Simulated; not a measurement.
# Gd2N2, PBE: a self-consistent calculation at fixed positions

Program: an electronic-structure code (development build), plane waves with its own PAW datasets. The cell is a known structure type with other elements put in, at an estimated volume. It was generated, and needn't be a real material.

## Input

Lengths are in Å, energies in eV and positions fractional. Keys for the starting density, mixing and convergence are left out.

```yaml
crystal:
  lattice:
    - [2.54238968, 5.08477936, 2.54238968]
    - [2.54238968, 0.0, 2.54238968]
    - [-2.54238968, 0.0, 2.54238968]
  atoms:
    - { symbol: Gd, position: [0.0, 0.5, 0.5], spin: 5.0 }
    - { symbol: Gd, position: [0.5, 0.5, 0.0], spin: 0.0 }
    - { symbol: "N", position: [0.0, 0.0, 0.0] }
    - { symbol: "N", position: [0.5, 0.0, 0.5] }
kpoints:
  mp_grid: { grid: [4, 6, 5], shift: [0.0, 0.5, 0.5] }
magnetization:
  spin_polarized: true
scf:
  occupations: { method: fermi_dirac, width: 0.0267 }
  lower_state_search: "off"
hamiltonian:
  pseudopotentials: { kind: paw }
  xc: pbe
basis:
  ecutwfc: 420
```

## Result

- Free energy: -19438.6119 eV per cell, -4859.6530 eV per atom (its zero depends on the PAW datasets)
- Valence electrons: 46
- Spin: collinear
- Total spin moment of the cell: about -14.0 μB

Electrons near each atom are the smooth valence density's integral over a sphere (radii in Å: Gd 1.40, N 1.02). The spheres may overlap, only waves up to 11 Å⁻¹ are summed, and the values aren't ionic charges. The spin moments are the program's own, from other spheres that don't overlap.

| Atom | Electrons | Spin moment, μB |
|---|---|---|
| Gd 1 | 15.75 | -6.88 |
| Gd 2 | 15.75 | -6.88 |
| N 3 | 4.74 | 0.09 |
| N 4 | 4.74 | 0.09 |

Long-wave Fourier components of the smooth valence density, as its integral over the cell times exp(-iG·r), in electrons:

| h k l | d, Å | Re | Im |
|---|---|---|---|
| 1 0 1 | 2.936 | -13.6 | 0.00 |
| 1 0 -1 | 2.936 | -13.6 | 0.00 |
| 2 1 0 | 2.936 | -13.6 | 0.00 |
| 0 1 0 | 2.936 | -13.6 | 0.00 |
| 1 1 1 | 2.542 | 23.8 | 0.00 |
| 2 0 0 | 2.542 | 23.8 | 0.00 |
| 1 1 -1 | 2.542 | 23.8 | 0.00 |
| 3 1 1 | 1.798 | 14.0 | 0.00 |
| 0 0 2 | 1.798 | 14.0 | 0.00 |
| 1 -1 -1 | 1.798 | 14.0 | 0.00 |
| 2 2 0 | 1.798 | 14.0 | 0.00 |
| 3 1 -1 | 1.798 | 14.0 | 0.00 |
| 1 -1 1 | 1.798 | 14.0 | 0.00 |
| 0 1 2 | 1.533 | -5.60 | 0.00 |

This state isn't known to be the ground state.
